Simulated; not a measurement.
# K4Pb2Cd2, PBEsol: a self-consistent calculation at fixed positions

Program: an electronic-structure code (development build), plane waves with its own PAW datasets. The cell is strained, with displaced atoms. It was generated, and needn't be a real material.

## Input

Lengths are in Å, energies in eV and positions fractional. Keys for the starting density, mixing and convergence are left out.

```yaml
crystal:
  lattice:
    - [-6.328502, -0.032913, -0.079242]
    - [0.045291, -4.350646, 5.622874]
    - [0.089131, 4.227842, 5.526446]
  atoms:
    - { symbol: K, position: [0.718808, 0.305859, 0.993645] }
    - { symbol: K, position: [0.187441, 0.984299, 0.369881] }
    - { symbol: K, position: [0.808119, 0.937778, 0.694368] }
    - { symbol: K, position: [0.262288, 0.629371, 0.99332] }
    - { symbol: Pb, position: [0.739643, 0.790065, 0.25458] }
    - { symbol: Pb, position: [0.253, 0.212306, 0.722487] }
    - { symbol: Cd, position: [0.035582, 0.461601, 0.450727] }
    - { symbol: Cd, position: [0.502064, 0.50579, 0.462725] }
kpoints:
  mp_grid: { grid: [3, 3, 3], shift: [0.0, 0.5, 0.0] }
magnetization:
  spin_polarized: false
scf:
  occupations: { method: fermi_dirac }
  lower_state_search: "off"
hamiltonian:
  pseudopotentials: { kind: paw }
  xc: pbesol
basis:
  ecutwfc: 420
```

## Result

- Free energy: -45942.5035 eV per cell, -5742.8129 eV per atom (its zero depends on the PAW datasets)
- Energy extrapolated to zero smearing: -45942.4798 eV per cell
- Valence electrons: 104
- k-points at the start of the run: 14
- Spin: not polarised

Electrons near each atom are the smooth valence density's integral over a sphere (radii in Å: K 1.40, Pb 1.40, Cd 1.40). The spheres may overlap, only waves up to 11 Å⁻¹ are summed, and the values aren't ionic charges.

| Atom | Electrons |
|---|---|
| K 1 | 7.82 |
| K 2 | 7.86 |
| K 3 | 7.84 |
| K 4 | 7.82 |
| Pb 5 | 12.14 |
| Pb 6 | 12.17 |
| Cd 7 | 18.79 |
| Cd 8 | 18.80 |

Long-wave Fourier components of the smooth valence density, as its integral over the cell times exp(-iG·r), in electrons:

| h k l | d, Å | Re | Im |
|---|---|---|---|
| 0 1 0 | 6.872 | -23.3 | -1.69 |
| 0 0 1 | 6.724 | -30.2 | -7.77 |
| 1 0 0 | 6.327 | 2.07 | -3.82 |
| 0 1 1 | 5.572 | 37.3 | 11.9 |
| 1 -1 0 | 4.670 | 18.5 | 8.48 |
| 1 0 -1 | 4.662 | -13.2 | 7.16 |
| 1 1 0 | 4.639 | -6.04 | 2.52 |
| 1 0 1 | 4.555 | 5.90 | 6.44 |
| 0 1 -1 | 4.288 | 0.38 | -7.12 |
| 1 -1 -1 | 4.234 | -15.4 | -5.92 |
| 1 1 1 | 4.131 | 4.34 | 5.44 |
| 1 1 -1 | 3.567 | 15.8 | 5.97 |
| 1 -1 1 | 3.532 | -15.7 | -0.02 |
| 0 2 1 | 3.437 | -27.7 | -16.7 |

This state isn't known to be the ground state.
